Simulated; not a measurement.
# CaH2, PBE with spin-orbit coupling: a self-consistent calculation at fixed positions

Program: an electronic-structure code (development build), plane waves with its own PAW datasets. The cell is a known structure type with other elements put in, at an estimated volume, with no exact symmetry. It was generated, and needn't be a real material.

## Input

Lengths are in Å, energies in eV and positions fractional. Keys for the starting density, mixing and convergence are left out.

```yaml
crystal:
  lattice:
    - [0.00028677, 2.54298282, 2.54550218]
    - [2.54506597, -0.00126019, 2.54705015]
    - [2.54363614, 2.54310096, 0.00016863]
  atoms:
    - { symbol: Ca, position: [0.982435, 0.012424, 0.985016] }
    - { symbol: H, position: [0.261563, 0.2168, 0.303428] }
    - { symbol: H, position: [0.739483, 0.720817, 0.792867] }
kpoints:
  mp_grid: { grid: [6, 6, 6], shift: [0.0, 0.5, 0.0] }
magnetization:
  noncollinear: true
  spin_orbit: true
scf:
  occupations: { method: fermi_dirac, width: 0.0214 }
hamiltonian:
  pseudopotentials: { kind: paw_fr }
  xc: pbe
basis:
  ecutwfc: 420
```

## Result

- Free energy: -1849.8915 eV per cell, -616.6305 eV per atom (its zero depends on the PAW datasets)
- Energy extrapolated to zero smearing: -1849.8915 eV per cell
- Valence electrons: 12
- k-points at the start of the run: 108
- Spin: spinor wavefunctions, with every site's spin moment under 0.01 μB

Electrons near each atom are the smooth valence density's integral over a sphere (radii in Å: Ca 1.40, H 0.66). The spheres may overlap, only waves up to 11 Å⁻¹ are summed, and the values aren't ionic charges.

| Atom | Electrons |
|---|---|
| Ca 1 | 8.65 |
| H 2 | 0.71 |
| H 3 | 0.71 |

Long-wave Fourier components of the smooth valence density, as the integral over the cell of the density times exp(-iG·r), in electrons:

| h k l | d, Å | Re | Im |
|---|---|---|---|
| 0 1 0 | 2.940 | 5.61 | -0.41 |
| 1 1 1 | 2.938 | 5.71 | 0.68 |
| 0 0 1 | 2.938 | 5.53 | 0.51 |
| 1 0 0 | 2.938 | 5.46 | 0.61 |
| 1 1 0 | 2.546 | 3.41 | -0.12 |
| 0 1 1 | 2.544 | 3.39 | 0.23 |
| 1 0 1 | 2.544 | 3.36 | 1.43 |
| 1 2 1 | 1.800 | 3.88 | 0.22 |
| 0 1 -1 | 1.800 | 3.74 | -0.11 |
| 1 -1 0 | 1.799 | 3.81 | 0.40 |
| 1 0 -1 | 1.799 | 3.84 | 0.30 |
| 2 1 1 | 1.799 | 3.78 | 0.62 |
| 1 1 2 | 1.798 | 3.73 | 0.32 |
| 1 2 0 | 1.536 | 2.14 | -0.08 |

This state isn't known to be the ground state.
